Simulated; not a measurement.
# GaSb, r2SCAN: a self-consistent calculation at fixed positions

Program: an electronic-structure code (development build), plane waves with its own PAW datasets. The cell is strained, with displaced atoms. It was generated, and needn't be a real material.

## Input

Lengths are in Å, energies in eV and positions fractional. Keys for the starting density, mixing and convergence are left out.

```yaml
crystal:
  lattice:
    - [-0.107181, 3.155259, 3.011549]
    - [2.954881, -0.010896, 2.915264]
    - [2.983793, 3.087886, -0.039808]
  atoms:
    - { symbol: Ga, position: [0.008762, 0.042533, 0.91375] }
    - { symbol: Sb, position: [0.241141, 0.242361, 0.210512] }
kpoints:
  mp_grid: { grid: [5, 5, 5], shift: [0.0, 0.5, 0.5] }
magnetization:
  spin_polarized: false
scf:
  occupations: { method: cold, width: 0.0105 }
  lower_state_search: "off"
hamiltonian:
  pseudopotentials: { kind: paw }
  xc: r2scan
basis:
  ecutwfc: 500
```

## Result

- Free energy: -10289.6250 eV per cell, -5144.8125 eV per atom (its zero depends on the PAW datasets)
- Energy extrapolated to zero smearing: -10289.6250 eV per cell
- Valence electrons: 28
- k-points at the start of the run: 63
- Spin: not polarised

Electrons near each atom are the smooth valence density's integral over a sphere (radii in Å: Ga 1.40, Sb 1.40). The spheres may overlap, only waves up to 11 Å⁻¹ are summed, and the values aren't ionic charges.

| Atom | Electrons |
|---|---|
| Ga 1 | 12.13 |
| Sb 2 | 13.25 |

Long-wave Fourier components of the smooth valence density, as its integral over the cell times exp(-iG·r), in electrons:

| h k l | d, Å | Re | Im |
|---|---|---|---|
| 1 0 0 | 3.618 | 10.5 | -10.8 |
| 0 0 1 | 3.516 | 10.9 | -4.68 |
| 0 1 0 | 3.466 | 9.88 | -12.5 |
| 1 1 1 | 3.450 | 6.10 | 11.4 |
| 1 0 1 | 3.126 | -0.58 | 1.57 |
| 0 1 1 | 3.020 | 0.21 | -0.13 |
| 1 1 0 | 2.981 | -0.22 | -3.76 |
| 1 -1 0 | 2.199 | 13.8 | 1.62 |
| 2 1 1 | 2.176 | 13.2 | 3.74 |
| 1 0 -1 | 2.171 | 12.4 | -5.39 |
| 1 1 2 | 2.145 | 10.5 | 8.58 |
| 0 1 -1 | 2.138 | 11.2 | -6.54 |
| 1 2 1 | 2.075 | 12.8 | 2.02 |
| 2 0 1 | 1.902 | 4.11 | 7.86 |

This state isn't known to be the ground state.
